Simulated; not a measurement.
# BaAs2Mn2, a composed functional +U: a self-consistent calculation at fixed positions

Program: an electronic-structure code (development build), plane waves with its own PAW datasets. The cell is a crystal's, with a point defect. It was generated, and needn't be a real material.

## Input

Lengths are in Å, energies in eV and positions fractional. Keys for the starting density, mixing and convergence are left out.

```yaml
crystal:
  lattice:
    - [-0.0221, 4.072444, -0.02221]
    - [3.88555, -0.0221, 0.030202]
    - [1.882868, 2.0611, -6.383382]
  atoms:
    - { symbol: Ba, position: [0.015934, 0.019532, 0.001392] }
    - { symbol: As, position: [0.34509, 0.361736, 0.28595] }
    - { symbol: Mn, position: [0.633845, 0.622775, 0.726723] }
    - { symbol: Mn, position: [0.762801, 0.249572, 0.496909] }
    - { symbol: As, position: [0.275232, 0.754988, 0.49507] }
kpoints:
  mp_grid: { grid: [5, 5, 3], shift: [0.5, 0.0, 0.0] }
magnetization:
  spin_polarized: false
scf:
  occupations: { method: cold, width: 0.2124 }
  lower_state_search: "off"
hamiltonian:
  pseudopotentials: { kind: paw }
  xc:
    exchange: { pbe: { weight: 1.0, kappa: 0.891, mu: 0.2596 } }
    correlation: pbe
  hubbard:
    projectors: all-electron-ortho-atomic
    sites: [{ species: Mn, l: d, u_eff: 3.28 }]
basis:
  ecutwfc: 420
```

## Result

- Free energy: -23562.8271 eV per cell, -4712.5654 eV per atom (its zero depends on the PAW datasets)
- Energy extrapolated to zero smearing: -23562.8353 eV per cell
- Valence electrons: 70
- k-points at the start of the run: 38
- Spin: not polarised

Electrons near each atom are the smooth valence density's integral over a sphere (radii in Å: Ba 1.40, As 1.40, Mn 1.40). The spheres may overlap, only waves up to 11 Å⁻¹ are summed, and the values aren't ionic charges.

| Atom | Electrons |
|---|---|
| Ba 1 | 7.45 |
| As 2 | 14.45 |
| Mn 3 | 14.52 |
| Mn 4 | 14.68 |
| As 5 | 14.35 |

Eigenvalues of the Hubbard occupation matrices (for one spin):

- Mn 3 3d: 0.21 0.32 0.79 0.87 0.88
- Mn 4 3d: 0.36 0.43 0.49 0.87 0.90

Long-wave Fourier components of the smooth valence density, as its integral over the cell times exp(-iG·r), in electrons:

| h k l | d, Å | Re | Im |
|---|---|---|---|
| 0 0 1 | 6.386 | -24.6 | -0.34 |
| 1 0 1 | 3.892 | -9.77 | -1.72 |
| 1 0 0 | 3.867 | -10.4 | -0.67 |
| 0 1 0 | 3.733 | -10.6 | -1.56 |
| 0 1 1 | 3.701 | -9.17 | -0.60 |
| 0 0 2 | 3.193 | 5.07 | 2.36 |
| 1 0 2 | 2.959 | 20.2 | -0.31 |
| 1 0 -1 | 2.927 | 21.8 | 1.23 |
| 0 1 -1 | 2.892 | 19.6 | 1.69 |
| 0 1 2 | 2.848 | 21.1 | -1.43 |
| 1 -1 0 | 2.826 | 3.05 | 2.46 |
| 1 1 1 | 2.796 | 2.92 | 2.91 |
| 1 -1 1 | 2.603 | 19.2 | -1.06 |
| 1 -1 -1 | 2.567 | 15.7 | -2.91 |

A later search on this cell and these settings reached a state 19 meV per atom lower, so the state above isn't the ground state.
